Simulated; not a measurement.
# Sn3Yb3Ni6, PBE: a self-consistent calculation at fixed positions

Program: an electronic-structure code (development build), plane waves with its own PAW datasets. The cell is a slab in vacuum. It was generated, and needn't be a real material.

## Input

Lengths are in Å, energies in eV and positions fractional. Keys for the starting density, mixing and convergence are left out.

```yaml
crystal:
  lattice:
    - [4.575967, 0.0, 0.0]
    - [2.202665, 3.903926, 0.0]
    - [0.0, 0.0, 19.306237]
  atoms:
    - { symbol: Sn, position: [0.212877, 0.359907, 0.156908] }
    - { symbol: Sn, position: [0.536062, 0.738724, 0.353666] }
    - { symbol: Sn, position: [0.793325, 0.159011, 0.550508] }
    - { symbol: Yb, position: [0.603707, 0.692017, 0.066762] }
    - { symbol: Yb, position: [0.844693, 0.064309, 0.270383] }
    - { symbol: Yb, position: [0.181452, 0.436101, 0.447662] }
    - { symbol: Ni, position: [0.258145, 0.28357, 0.026612] }
    - { symbol: Ni, position: [0.612302, 0.622794, 0.208191] }
    - { symbol: Ni, position: [0.927743, 0.016016, 0.403207] }
    - { symbol: Ni, position: [0.895629, 0.994256, 0.118894] }
    - { symbol: Ni, position: [0.217087, 0.386197, 0.305755] }
    - { symbol: Ni, position: [0.4816, 0.722843, 0.497181] }
kpoints:
  mp_grid: { grid: [5, 5, 1], shift: [0.0, 0.5, 0.0] }
magnetization:
  spin_polarized: false
scf:
  occupations: { method: fermi_dirac }
  lower_state_search: "off"
hamiltonian:
  pseudopotentials: { kind: paw }
  xc: pbe
basis:
  ecutwfc: 420
```

## Result

- Free energy: -94495.0029 eV per cell, -7874.5836 eV per atom (its zero depends on the PAW datasets)
- Energy extrapolated to zero smearing: -94494.6874 eV per cell
- Valence electrons: 222
- k-points at the start of the run: 13
- Spin: not polarised

Electrons near each atom are the smooth valence density's integral over a sphere (radii in Å: Sn 1.40, Yb 1.40, Ni 1.38). The spheres may overlap, only waves up to 11 Å⁻¹ are summed, and the values aren't ionic charges.

| Atom | Electrons |
|---|---|
| Sn 1 | 12.46 |
| Sn 2 | 12.44 |
| Sn 3 | 12.19 |
| Yb 4 | 22.27 |
| Yb 5 | 22.35 |
| Yb 6 | 22.32 |
| Ni 7 | 17.47 |
| Ni 8 | 17.61 |
| Ni 9 | 17.72 |
| Ni 10 | 17.58 |
| Ni 11 | 17.66 |
| Ni 12 | 17.60 |

Long-wave Fourier components of the smooth valence density, as its integral over the cell times exp(-iG·r), in electrons:

| h k l | d, Å | Re | Im |
|---|---|---|---|
| 0 0 1 | 19.306 | -20.9 | -119 |
| 0 0 2 | 9.653 | 26.1 | -8.12 |
| 0 0 3 | 6.435 | -10.5 | -33.8 |
| 0 0 4 | 4.827 | 17.8 | -21.5 |
| 1 0 0 | 3.985 | 0.17 | 6.07 |
| 1 1 0 | 3.910 | 0.57 | 0.75 |
| 0 1 0 | 3.904 | -6.14 | -3.42 |
| 1 0 1 | 3.903 | -1.38 | -2.95 |
| 1 0 -1 | 3.903 | -18.3 | 12.3 |
| 0 0 5 | 3.861 | -18.6 | -27.5 |
| 1 1 1 | 3.832 | -17.9 | -11.0 |
| 1 1 -1 | 3.832 | -29.5 | -8.65 |
| 0 1 1 | 3.826 | -1.01 | 1.26 |
| 0 1 -1 | 3.826 | -0.25 | -1.81 |

This state isn't known to be the ground state.
